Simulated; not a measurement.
# PbTe, r2SCAN: a self-consistent calculation at fixed positions

Program: an electronic-structure code (development build), plane waves with its own PAW datasets. The cell is disordered. It was generated, and needn't be a real material.

## Input

Lengths are in Å, energies in eV and positions fractional. Keys for the starting density, mixing and convergence are left out.

```yaml
crystal:
  lattice:
    - [3.272362, 2.772616, -0.148931]
    - [-4.319561, 1.907163, 0.51349]
    - [0.524017, -1.28089, 3.999305]
  atoms:
    - { symbol: Pb, position: [0.472984, 0.167698, 0.387322] }
    - { symbol: Te, position: [0.214829, 0.53497, 0.889872] }
kpoints:
  mp_grid: { grid: [5, 4, 5], shift: [0.5, 0.5, 0.0] }
magnetization:
  spin_polarized: false
scf:
  occupations: { method: fermi_dirac }
  lower_state_search: "off"
hamiltonian:
  pseudopotentials: { kind: paw }
  xc: r2scan
basis:
  ecutwfc: 500
```

## Result

- Free energy: -18916.2064 eV per cell, -9458.1032 eV per atom (its zero depends on the PAW datasets)
- Energy extrapolated to zero smearing: -18916.2001 eV per cell
- Valence electrons: 30
- k-points at the start of the run: 50
- Spin: not polarised

Electrons near each atom are the smooth valence density's integral over a sphere (radii in Å: Pb 1.40, Te 1.40). The spheres may overlap, only waves up to 11 Å⁻¹ are summed, and the values aren't ionic charges.

| Atom | Electrons |
|---|---|
| Pb 1 | 11.85 |
| Te 2 | 14.10 |

Long-wave Fourier components of the smooth valence density, as its integral over the cell times exp(-iG·r), in electrons:

| h k l | d, Å | Re | Im |
|---|---|---|---|
| 0 1 0 | 4.171 | -6.85 | -5.86 |
| 0 0 1 | 4.097 | 1.80 | 1.31 |
| 1 -1 0 | 3.810 | -7.92 | 1.62 |
| 1 0 0 | 3.768 | -6.49 | -12.5 |
| 0 1 -1 | 3.297 | -4.66 | 16.0 |
| 1 0 -1 | 3.129 | 2.31 | -12.6 |
| 1 -1 -1 | 2.821 | 8.29 | 12.0 |
| 1 -1 1 | 2.760 | -10.2 | 10.1 |
| 0 1 1 | 2.653 | -13.5 | -1.56 |
| 1 0 1 | 2.517 | 10.1 | -0.09 |
| 1 -2 0 | 2.342 | 8.03 | -9.93 |
| 1 1 0 | 2.313 | -3.49 | 11.4 |
| 1 1 -1 | 2.273 | 4.34 | 0.02 |
| 1 -2 1 | 2.134 | 1.55 | -0.57 |

This state isn't known to be the ground state.
